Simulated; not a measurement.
# Cs2NiCl4, PBEsol +U with spin-orbit coupling: a self-consistent calculation at fixed positions

Program: an electronic-structure code (development build), plane waves with its own PAW datasets. The cell is a known structure type with other elements put in, at an estimated volume. It was generated, and needn't be a real material.

## Input

Lengths are in Å, energies in eV and positions fractional. Keys for the starting density, mixing and convergence are left out.

```yaml
crystal:
  lattice:
    - [0.0, 5.14887255, 0.0]
    - [5.14887255, 0.0, 0.0]
    - [2.57443677, 2.57443677, -8.26168935]
  atoms:
    - { symbol: Cs, position: [0.357, 0.357, 0.286] }
    - { symbol: Cs, position: [0.643, 0.643, 0.714] }
    - { symbol: Ni, position: [0.0, 0.0, 0.0], spin: 2, spin_axis: [-0.40366, 0.3414, -0.84883] }
    - { symbol: Cl, position: [0.149, 0.149, 0.702] }
    - { symbol: Cl, position: [0.851, 0.851, 0.298] }
    - { symbol: Cl, position: [0.5, 0.0, 0.0] }
    - { symbol: Cl, position: [0.0, 0.5, 0.0] }
kpoints:
  mp_grid: { grid: [4, 4, 2], shift: [0.5, 0.5, 0.0] }
magnetization:
  noncollinear: true
  spin_orbit: true
scf:
  occupations: { method: fermi_dirac }
hamiltonian:
  pseudopotentials: { kind: paw_fr }
  xc: pbesol
  hubbard:
    projectors: all-electron-ortho-atomic
    sites: [{ species: Ni, l: d, u_eff: 1.31 }]
basis:
  ecutwfc: 420
```

## Result

- Free energy: -21237.5795 eV per cell, -3033.9399 eV per atom (its zero depends on the PAW datasets)
- Energy extrapolated to zero smearing: -21237.5758 eV per cell
- Valence electrons: 64
- k-points at the start of the run: 16
- Spin: spinor wavefunctions
- Total spin moment of the cell: about (-0.2, 0.1, -2.0) μB

Electrons near each atom are the smooth valence density's integral over a sphere (radii in Å: Cs 1.40, Ni 1.38, Cl 1.28). The spheres may overlap, only waves up to 11 Å⁻¹ are summed, and the values aren't ionic charges. The spin moments are the program's own, under a smooth weight round each atom that overlaps its neighbours', so an atom can show some of a neighbour's spin and they needn't add up to the total.

| Atom | Electrons | Spin moment (x, y, z), μB |
|---|---|---|
| Cs 1 | 6.71 | 0.00, 0.00, 0.00 |
| Cs 2 | 6.71 | 0.00, 0.00, 0.00 |
| Ni 3 | 16.94 | -0.13, 0.06, -1.52 |
| Cl 4 | 6.18 | -0.01, 0.00, -0.06 |
| Cl 5 | 6.18 | -0.01, 0.00, -0.06 |
| Cl 6 | 6.18 | -0.01, 0.00, -0.10 |
| Cl 7 | 6.18 | -0.01, 0.00, -0.10 |

Eigenvalues of the Hubbard occupation matrices (spin and orbital together):

- Ni 3 3d: 0.19 0.26 0.99 0.99 0.99 1.00 1.00 1.00 1.00 1.00

Long-wave Fourier components of the smooth valence density, as its integral over the cell times exp(-iG·r), in electrons:

| h k l | d, Å | Re | Im |
|---|---|---|---|
| 0 0 1 | 8.262 | 22.8 | 0.00 |
| 0 1 1 | 4.916 | 15.2 | 0.00 |
| 1 0 1 | 4.916 | 15.2 | 0.00 |
| 0 1 0 | 4.916 | 15.2 | 0.00 |
| 1 0 0 | 4.916 | 15.2 | 0.00 |
| 0 0 2 | 4.131 | 7.87 | 0.00 |
| 0 1 2 | 3.761 | 13.8 | 0.00 |
| 1 0 2 | 3.761 | 13.8 | 0.00 |
| 0 1 -1 | 3.761 | 13.8 | 0.00 |
| 1 0 -1 | 3.761 | 13.8 | 0.00 |
| 1 -1 0 | 3.641 | 22.8 | 0.00 |
| 1 1 1 | 3.641 | 22.8 | 0.00 |
| 1 1 2 | 3.332 | 1.89 | 0.00 |
| 1 -1 1 | 3.332 | 1.89 | 0.00 |

This state isn't known to be the ground state.
